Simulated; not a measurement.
# RbGe4As3, r2SCAN: a self-consistent calculation at fixed positions

Program: an electronic-structure code (development build), plane waves with its own PAW datasets. The cell is a known structure type with other elements put in, then strained and with its atoms displaced. It was generated, and needn't be a real material.

## Input

Lengths are in Å, energies in eV and positions fractional. Keys for the starting density, mixing and convergence are left out.

```yaml
crystal:
  lattice:
    - [4.355658, 0.038333, 0.051084]
    - [0.038333, 4.340749, 0.016833]
    - [0.126811, 0.041786, 10.670779]
  atoms:
    - { symbol: Rb, position: [0.997964, 0.005218, 0.488979] }
    - { symbol: Ge, position: [0.95382, 0.516539, 0.145443] }
    - { symbol: Ge, position: [0.481873, 0.002273, 0.142486] }
    - { symbol: Ge, position: [0.045248, 0.421626, 0.85297] }
    - { symbol: Ge, position: [0.552933, 0.955194, 0.827986] }
    - { symbol: As, position: [0.476836, 0.540875, 0.307729] }
    - { symbol: As, position: [0.491944, 0.473102, 0.719382] }
    - { symbol: As, position: [0.946305, 0.921759, 0.009469] }
kpoints:
  mp_grid: { grid: [4, 4, 2], shift: [0.5, 0.5, 0.0] }
magnetization:
  spin_polarized: false
scf:
  occupations: { method: fermi_dirac }
  lower_state_search: "off"
hamiltonian:
  pseudopotentials: { kind: paw }
  xc: r2scan
basis:
  ecutwfc: 500
```

## Result

- Free energy: -35080.9594 eV per cell, -4385.1199 eV per atom (its zero depends on the PAW datasets)
- Energy extrapolated to zero smearing: -35080.9209 eV per cell
- Valence electrons: 110
- k-points at the start of the run: 16
- Spin: not polarised

Electrons near each atom are the smooth valence density's integral over a sphere (radii in Å: Rb 1.40, Ge 1.40, As 1.40). The spheres may overlap, only waves up to 11 Å⁻¹ are summed, and the values aren't ionic charges.

| Atom | Electrons |
|---|---|
| Rb 1 | 7.46 |
| Ge 2 | 12.91 |
| Ge 3 | 12.79 |
| Ge 4 | 12.84 |
| Ge 5 | 12.91 |
| As 6 | 13.93 |
| As 7 | 14.18 |
| As 8 | 14.30 |

Long-wave Fourier components of the smooth valence density, as its integral over the cell times exp(-iG·r), in electrons:

| h k l | d, Å | Re | Im |
|---|---|---|---|
| 0 0 1 | 10.668 | 29.4 | 0.70 |
| 0 0 2 | 5.334 | -18.2 | 1.36 |
| 1 0 0 | 4.354 | -7.15 | 4.18 |
| 0 1 0 | 4.340 | -6.26 | 5.35 |
| 1 0 1 | 4.065 | 13.1 | 3.23 |
| 0 1 1 | 4.031 | 17.7 | 3.85 |
| 0 1 -1 | 4.010 | 3.14 | 3.92 |
| 1 0 -1 | 3.999 | 13.0 | 7.76 |
| 0 0 3 | 3.556 | -17.4 | -13.1 |
| 1 0 2 | 3.413 | 38.4 | 1.96 |
| 0 1 2 | 3.379 | 30.5 | 0.01 |
| 0 1 -2 | 3.354 | 27.8 | 8.08 |
| 1 0 -2 | 3.335 | 32.1 | 5.47 |
| 1 1 0 | 3.101 | -7.27 | 4.20 |

This state isn't known to be the ground state.
